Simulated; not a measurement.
# Ba2Zn2F8, r2SCAN: a self-consistent calculation at fixed positions

Program: an electronic-structure code (development build), plane waves with its own PAW datasets. The cell is strained, with displaced atoms. It was generated, and needn't be a real material.

## Input

Lengths are in Å, energies in eV and positions fractional. Keys for the starting density, mixing and convergence are left out.

```yaml
crystal:
  lattice:
    - [4.211561, -0.01182, -0.022816]
    - [2.126247, -7.228108, -0.014468]
    - [0.031774, -0.002461, -5.818004]
  atoms:
    - { symbol: Ba, position: [0.852277, 0.312278, 0.531208] }
    - { symbol: Ba, position: [0.170135, 0.687111, 0.038246] }
    - { symbol: Zn, position: [0.434376, 0.178037, 0.986965] }
    - { symbol: Zn, position: [0.57948, 0.830264, 0.490482] }
    - { symbol: F, position: [0.337771, 0.409714, 0.793997] }
    - { symbol: F, position: [0.701191, 0.596681, 0.286402] }
    - { symbol: F, position: [0.324648, 0.336299, 0.278861] }
    - { symbol: F, position: [0.670917, 0.680562, 0.757879] }
    - { symbol: F, position: [0.469267, 0.054986, 0.697637] }
    - { symbol: F, position: [0.512412, 0.954454, 0.175382] }
    - { symbol: F, position: [0.908594, 0.144974, 0.985699] }
    - { symbol: F, position: [0.037719, 0.873407, 0.496685] }
kpoints:
  mp_grid: { grid: [5, 3, 3], shift: [0.0, 0.0, 0.0] }
magnetization:
  spin_polarized: false
scf:
  occupations: { method: gaussian, width: 0.028 }
  lower_state_search: "off"
hamiltonian:
  pseudopotentials: { kind: paw }
  xc: r2scan
basis:
  ecutwfc: 500
```

## Result

- Free energy: -25075.4000 eV per cell, -2089.6167 eV per atom (its zero depends on the PAW datasets)
- Energy extrapolated to zero smearing: -25075.4000 eV per cell
- Valence electrons: 100
- k-points at the start of the run: 23
- Spin: not polarised

Electrons near each atom are the smooth valence density's integral over a sphere (radii in Å: Ba 1.40, Zn 1.40, F 0.96). The spheres may overlap, only waves up to 11 Å⁻¹ are summed, and the values aren't ionic charges.

| Atom | Electrons |
|---|---|
| Ba 1 | 7.35 |
| Ba 2 | 7.34 |
| Zn 3 | 11.80 |
| Zn 4 | 11.61 |
| F 5 | 6.77 |
| F 6 | 6.77 |
| F 7 | 6.76 |
| F 8 | 6.77 |
| F 9 | 6.78 |
| F 10 | 6.76 |
| F 11 | 6.73 |
| F 12 | 6.72 |

Long-wave Fourier components of the smooth valence density, as its integral over the cell times exp(-iG·r), in electrons:

| h k l | d, Å | Re | Im |
|---|---|---|---|
| 0 1 0 | 7.222 | 8.23 | -0.62 |
| 0 0 1 | 5.818 | 0.19 | 0.78 |
| 0 1 1 | 4.532 | 3.48 | -14.3 |
| 0 1 -1 | 4.529 | -3.50 | -16.6 |
| 1 1 0 | 4.049 | -19.3 | 2.12 |
| 1 0 0 | 4.037 | -23.3 | 2.12 |
| 0 2 0 | 3.611 | -11.0 | 0.66 |
| 1 1 1 | 3.340 | -0.70 | 13.8 |
| 1 0 1 | 3.333 | -2.37 | -12.3 |
| 1 1 -1 | 3.307 | 4.20 | 11.9 |
| 1 0 -1 | 3.301 | -2.62 | -9.16 |
| 1 2 0 | 3.179 | 7.26 | -1.89 |
| 1 -1 0 | 3.161 | 6.45 | 0.20 |
| 0 2 1 | 3.069 | 5.05 | -26.8 |

This state isn't known to be the ground state.
